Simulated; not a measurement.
# Ge2Se4, revPBE0: a self-consistent calculation at fixed positions

Program: an electronic-structure code (development build), plane waves with its own PAW datasets. The cell is strained, with displaced atoms. It was generated, and needn't be a real material.

## Input

Lengths are in Å, energies in eV and positions fractional. Keys for the starting density, mixing and convergence are left out.

```yaml
crystal:
  lattice:
    - [0.030219, 5.673683, -0.023976]
    - [5.727416, 0.030219, 0.008354]
    - [2.87128, 2.873581, -5.039988]
  atoms:
    - { symbol: Ge, position: [0.489088, 0.505126, 0.989659] }
    - { symbol: Se, position: [0.388978, 0.883307, 0.736731] }
    - { symbol: Se, position: [0.103848, 0.146547, 0.244113] }
    - { symbol: Se, position: [0.885986, 0.392744, 0.7531] }
    - { symbol: Se, position: [0.653236, 0.639734, 0.230494] }
    - { symbol: Ge, position: [0.256278, 0.749101, 0.520727] }
kpoints:
  mp_grid: { grid: [2, 2, 2], shift: [0, 0, 0] }
magnetization:
  spin_polarized: false
scf:
  occupations: { method: fermi_dirac, width: 0.0715 }
hamiltonian:
  pseudopotentials: { kind: paw }
  xc: revpbe0
basis:
  ecutwfc: 420
```

## Result

The hybrid ran on the mesh above. Its free energy and density were then corrected to a 4×4×4 mesh, by adding the change that a revPBE run showed between the two meshes.

- Free energy: -30493.8443 eV per cell, -5082.3074 eV per atom (its zero depends on the PAW datasets)
- Valence electrons: 92
- k-points at the start of the run: 8
- Spin: not polarised

Electrons near each atom are the smooth valence density's integral over a sphere (radii in Å: Ge 1.40, Se 1.40). The spheres may overlap, only waves up to 11 Å⁻¹ are summed, and the values aren't ionic charges.

| Atom | Electrons |
|---|---|
| Ge 1 | 13.08 |
| Se 2 | 15.16 |
| Se 3 | 14.94 |
| Se 4 | 15.08 |
| Se 5 | 14.92 |
| Ge 6 | 13.03 |

Long-wave Fourier components of the smooth valence density, as its integral over the cell times exp(-iG·r), in electrons:

| h k l | d, Å | Re | Im |
|---|---|---|---|
| 0 0 1 | 5.032 | 1.39 | 2.32 |
| 0 1 0 | 4.984 | -12.8 | 12.4 |
| 0 1 1 | 4.971 | -16.0 | -12.2 |
| 1 0 1 | 4.960 | -6.53 | 8.74 |
| 1 0 0 | 4.924 | -9.25 | -9.39 |
| 1 1 1 | 4.052 | -0.04 | 1.10 |
| 1 -1 0 | 4.009 | -0.52 | 3.80 |
| 1 1 2 | 3.162 | 20.8 | 43.5 |
| 1 1 0 | 3.150 | 13.1 | -44.2 |
| 1 -1 1 | 3.148 | 24.1 | -44.4 |
| 1 -1 -1 | 3.123 | 20.0 | 45.2 |
| 1 0 2 | 2.898 | -14.1 | -10.4 |
| 0 1 -1 | 2.898 | -8.41 | -8.18 |
| 0 1 2 | 2.891 | -3.33 | 7.59 |

This state isn't known to be the ground state.
